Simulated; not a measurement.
# VSe3K, a composed functional: a self-consistent calculation at fixed positions

Program: an electronic-structure code (development build), plane waves with its own PAW datasets. The cell is a known structure type with other elements put in, at an estimated volume. It was generated, and needn't be a real material.

## Input

Lengths are in Å, energies in eV and positions fractional. Keys for the starting density, mixing and convergence are left out.

```yaml
crystal:
  lattice:
    - [4.775578, 0.0, 0.0]
    - [0.0, 4.775578, 0.0]
    - [0.0, 0.0, 4.775578]
  atoms:
    - { symbol: V, position: [0.5, 0.5, 0.5] }
    - { symbol: Se, position: [0.5, 0.5, 0.0] }
    - { symbol: Se, position: [0.0, 0.5, 0.5] }
    - { symbol: Se, position: [0.5, 0.0, 0.5] }
    - { symbol: K, position: [0.0, 0.0, 0.0] }
kpoints:
  mp_grid: { grid: [2, 2, 2], shift: [0, 0, 0] }
magnetization:
  spin_polarized: false
scf:
  occupations: { method: fermi_dirac }
hamiltonian:
  pseudopotentials: { kind: paw }
  xc:
    exchange: pbe
    correlation: pbe
    exx: { coeff: 0.491, omega: 0.156 }
basis:
  ecutwfc: 420
```

## Result

The hybrid ran on the mesh above. Its free energy and density were then corrected to a 4×4×4 mesh, by adding the change that a PBE run showed between the two meshes.

- Free energy: -20868.0787 eV per cell, -4173.6157 eV per atom (its zero depends on the PAW datasets)
- Valence electrons: 70
- k-points at the start of the run: 4
- Spin: not polarised

Electrons near each atom are the smooth valence density's integral over a sphere (radii in Å: V 1.40, Se 1.40, K 1.40). The spheres may overlap, only waves up to 11 Å⁻¹ are summed, and the values aren't ionic charges.

| Atom | Electrons |
|---|---|
| V 1 | 12.50 |
| Se 2 | 15.12 |
| Se 3 | 15.12 |
| Se 4 | 15.12 |
| K 5 | 7.85 |

Long-wave Fourier components of the smooth valence density, as its integral over the cell times exp(-iG·r), in electrons:

| h k l | d, Å | Re | Im |
|---|---|---|---|
| 0 0 1 | 4.776 | -17.2 | 0.00 |
| 0 1 0 | 4.776 | -17.2 | 0.00 |
| 1 0 0 | 4.776 | -17.2 | 0.00 |
| 0 1 1 | 3.377 | 2.71 | 0.00 |
| 0 1 -1 | 3.377 | 2.71 | 0.00 |
| 1 0 1 | 3.377 | 2.71 | 0.00 |
| 1 0 -1 | 3.377 | 2.71 | 0.00 |
| 1 1 0 | 3.377 | 2.71 | 0.00 |
| 1 -1 0 | 3.377 | 2.71 | 0.00 |
| 1 1 1 | 2.757 | 27.8 | 0.00 |
| 1 1 -1 | 2.757 | 27.8 | 0.00 |
| 1 -1 1 | 2.757 | 27.8 | 0.00 |
| 1 -1 -1 | 2.757 | 27.8 | 0.00 |
| 0 0 2 | 2.388 | 38.0 | 0.00 |

This state isn't known to be the ground state.
